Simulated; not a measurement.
# Bi2O4ClGd, a composed functional: a self-consistent calculation at fixed positions

Program: an electronic-structure code (development build), plane waves with its own PAW datasets. The cell is a known structure type with other elements put in, at an estimated volume. It was generated, and needn't be a real material.

## Input

Lengths are in Å, energies in eV and positions fractional. Keys for the starting density, mixing and convergence are left out.

```yaml
crystal:
  lattice:
    - [3.88164695, 0.0, 0.0]
    - [0.0, 3.88164695, 0.0]
    - [0.0, 0.0, 8.93494851]
  atoms:
    - { symbol: Bi, position: [0.5, 0.5, 0.7172] }
    - { symbol: Bi, position: [0.5, 0.5, 0.2828] }
    - { symbol: O, position: [0.5, 0.0, 0.842] }
    - { symbol: O, position: [0.0, 0.5, 0.842] }
    - { symbol: O, position: [0.5, 0.0, 0.158] }
    - { symbol: O, position: [0.0, 0.5, 0.158] }
    - { symbol: Cl, position: [0.0, 0.0, 0.5] }
    - { symbol: Gd, position: [0.0, 0.0, 0.0] }
kpoints:
  mp_grid: { grid: [5, 5, 2], shift: [0.0, 0.0, 0.5] }
magnetization:
  spin_polarized: false
scf:
  occupations: { method: fermi_dirac }
  lower_state_search: "off"
hamiltonian:
  pseudopotentials: { kind: paw }
  xc: { exchange: { b88: 0.4, slater: 0.6 }, correlation: lyp }
basis:
  ecutwfc: 420
```

## Result

- Free energy: -36750.5187 eV per cell, -4593.8148 eV per atom (its zero depends on the PAW datasets)
- Energy extrapolated to zero smearing: -36750.1077 eV per cell
- Valence electrons: 79
- k-points at the start of the run: 6
- Spin: not polarised

Electrons near each atom are the smooth valence density's integral over a sphere (radii in Å: Bi 1.40, O 0.95, Cl 1.28, Gd 1.40). The spheres may overlap, only waves up to 11 Å⁻¹ are summed, and the values aren't ionic charges.

| Atom | Electrons |
|---|---|
| Bi 1 | 12.74 |
| Bi 2 | 12.74 |
| O 3 | 5.65 |
| O 4 | 5.65 |
| O 5 | 5.65 |
| O 6 | 5.65 |
| Cl 7 | 6.15 |
| Gd 8 | 15.87 |

Long-wave Fourier components of the smooth valence density, as its integral over the cell times exp(-iG·r), in electrons:

| h k l | d, Å | Re | Im |
|---|---|---|---|
| 0 0 1 | 8.935 | 17.3 | 0.00 |
| 0 0 2 | 4.468 | -9.44 | 0.00 |
| 0 1 0 | 3.882 | -2.15 | 0.00 |
| 1 0 0 | 3.882 | -2.15 | 0.00 |
| 0 1 1 | 3.560 | 11.5 | 0.00 |
| 0 1 -1 | 3.560 | 11.5 | 0.00 |
| 1 0 1 | 3.560 | 11.5 | 0.00 |
| 1 0 -1 | 3.560 | 11.5 | 0.00 |
| 0 0 3 | 2.978 | -1.68 | 0.00 |
| 0 1 2 | 2.930 | 27.6 | 0.00 |
| 0 1 -2 | 2.930 | 27.6 | 0.00 |
| 1 0 2 | 2.930 | 27.6 | 0.00 |
| 1 0 -2 | 2.930 | 27.6 | 0.00 |
| 1 1 0 | 2.745 | 10.0 | 0.00 |

This state isn't known to be the ground state.
